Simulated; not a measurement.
# SnPtFe, PBE: a self-consistent calculation at fixed positions

Program: an electronic-structure code (development build), plane waves with its own PAW datasets. The cell is a known structure type with other elements put in, then strained and with its atoms displaced. It was generated, and needn't be a real material.

## Input

Lengths are in Å, energies in eV and positions fractional. Keys for the starting density, mixing and convergence are left out.

```yaml
crystal:
  lattice:
    - [-0.047289, 3.047283, 3.086662]
    - [3.092525, -0.083636, 3.123009]
    - [3.145916, 3.137021, -0.137027]
  atoms:
    - { symbol: Sn, position: [0.010853, 0.01399, 0.959662] }
    - { symbol: Pt, position: [0.548232, 0.478267, 0.470137] }
    - { symbol: Fe, position: [0.271615, 0.230885, 0.259782] }
kpoints:
  mp_grid: { grid: [5, 5, 5], shift: [0.0, 0.0, 0.0] }
magnetization:
  spin_polarized: false
scf:
  occupations: { method: fermi_dirac }
  lower_state_search: "off"
hamiltonian:
  pseudopotentials: { kind: paw }
  xc: pbe
basis:
  ecutwfc: 420
```

## Result

- Free energy: -23026.8278 eV per cell, -7675.6093 eV per atom (its zero depends on the PAW datasets)
- Energy extrapolated to zero smearing: -23026.7285 eV per cell
- Valence electrons: 48
- k-points at the start of the run: 63
- Spin: not polarised

Electrons near each atom are the smooth valence density's integral over a sphere (radii in Å: Sn 1.40, Pt 1.40, Fe 1.40). The spheres may overlap, only waves up to 11 Å⁻¹ are summed, and the values aren't ionic charges.

| Atom | Electrons |
|---|---|
| Sn 1 | 12.18 |
| Pt 2 | 16.79 |
| Fe 3 | 15.58 |

Long-wave Fourier components of the smooth valence density, as its integral over the cell times exp(-iG·r), in electrons:

| h k l | d, Å | Re | Im |
|---|---|---|---|
| 0 0 1 | 3.744 | -4.17 | -12.7 |
| 0 1 0 | 3.661 | -1.63 | -15.1 |
| 1 0 0 | 3.605 | -4.36 | -9.29 |
| 1 1 1 | 3.534 | -2.24 | 13.0 |
| 1 1 0 | 3.168 | 7.80 | -3.04 |
| 0 1 1 | 3.142 | 7.28 | 4.32 |
| 1 0 1 | 3.130 | 7.94 | 2.56 |
| 0 1 -1 | 2.291 | 23.0 | -0.76 |
| 1 0 -1 | 2.267 | 22.0 | -6.27 |
| 1 1 2 | 2.218 | 22.0 | 2.32 |
| 1 -1 0 | 2.217 | 21.7 | -5.43 |
| 1 2 1 | 2.196 | 22.4 | 1.62 |
| 2 1 1 | 2.168 | 21.6 | -3.77 |
| 1 1 -1 | 1.954 | -0.69 | -8.04 |

This state isn't known to be the ground state.
